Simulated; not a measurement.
# Sm2Se8Ge2K2, a composed functional: a self-consistent calculation at fixed positions

Program: an electronic-structure code (development build), plane waves with its own PAW datasets. The cell is strained, with displaced atoms. It was generated, and needn't be a real material.

## Input

Lengths are in Å, energies in eV and positions fractional. Keys for the starting density, mixing and convergence are left out.

```yaml
crystal:
  lattice:
    - [6.726791, 0.068352, -0.234754]
    - [0.070566, 6.79159, 0.023238]
    - [-3.077529, 3.0e-06, 8.520145]
  atoms:
    - { symbol: Sm, position: [0.279932, 0.305483, 0.418653] }
    - { symbol: Sm, position: [0.71871, 0.781779, 0.581443] }
    - { symbol: Se, position: [0.480025, 0.043805, 0.726447] }
    - { symbol: Se, position: [0.541318, 0.504236, 0.292522] }
    - { symbol: Se, position: [0.540074, 0.530453, 0.699814] }
    - { symbol: Se, position: [0.45192, 0.015758, 0.278316] }
    - { symbol: Ge, position: [0.292971, 0.766302, 0.671864] }
    - { symbol: Ge, position: [0.747594, 0.227753, 0.332835] }
    - { symbol: Se, position: [0.941831, 0.227946, 0.151025] }
    - { symbol: Se, position: [0.089788, 0.770087, 0.851985] }
    - { symbol: Se, position: [0.068245, 0.660222, 0.381168] }
    - { symbol: Se, position: [0.950518, 0.184608, 0.591707] }
    - { symbol: K, position: [0.767263, 0.744682, 0.06064] }
    - { symbol: K, position: [0.239461, 0.305247, 0.936366] }
kpoints:
  mp_grid: { grid: [3, 3, 2], shift: [0.0, 0.5, 0.0] }
magnetization:
  spin_polarized: false
scf:
  occupations: { method: fermi_dirac }
  lower_state_search: standard
hamiltonian:
  pseudopotentials: { kind: paw }
  xc: { exchange: r2scan, correlation: pbesol }
basis:
  ecutwfc: 500
```

## Result

- Free energy: -72124.9096 eV per cell, -5151.7793 eV per atom (its zero depends on the PAW datasets)
- Energy extrapolated to zero smearing: -72124.6531 eV per cell
- Valence electrons: 206
- k-points at the start of the run: 10
- Spin: not polarised

Electrons near each atom are the smooth valence density's integral over a sphere (radii in Å: Sm 1.40, Se 1.40, Ge 1.40, K 1.40). The spheres may overlap, only waves up to 11 Å⁻¹ are summed, and the values aren't ionic charges.

| Atom | Electrons |
|---|---|
| Sm 1 | 13.73 |
| Sm 2 | 13.72 |
| Se 3 | 15.20 |
| Se 4 | 15.25 |
| Se 5 | 15.38 |
| Se 6 | 15.14 |
| Ge 7 | 13.20 |
| Ge 8 | 13.28 |
| Se 9 | 15.11 |
| Se 10 | 15.09 |
| Se 11 | 15.08 |
| Se 12 | 15.16 |
| K 13 | 7.83 |
| K 14 | 7.82 |

Long-wave Fourier components of the smooth valence density, as its integral over the cell times exp(-iG·r), in electrons:

| h k l | d, Å | Re | Im |
|---|---|---|---|
| 0 0 1 | 8.407 | -42.4 | -2.08 |
| 0 1 0 | 6.790 | -0.22 | -2.22 |
| 1 0 -1 | 6.250 | -1.99 | 3.49 |
| 1 0 0 | 6.246 | -10.8 | -2.60 |
| 0 1 1 | 5.303 | -30.4 | 12.7 |
| 0 1 -1 | 5.262 | 38.8 | -7.64 |
| 1 1 0 | 4.648 | 7.84 | -2.42 |
| 1 1 -1 | 4.636 | -5.30 | -6.34 |
| 1 -1 -1 | 4.562 | -1.17 | -14.1 |
| 1 -1 0 | 4.548 | -4.59 | 4.06 |
| 1 0 -2 | 4.309 | 13.8 | -0.41 |
| 1 0 1 | 4.305 | 27.1 | -7.58 |
| 0 0 2 | 4.204 | -39.2 | 1.49 |
| 1 1 1 | 3.667 | -2.69 | 4.03 |

This state isn't known to be the ground state.
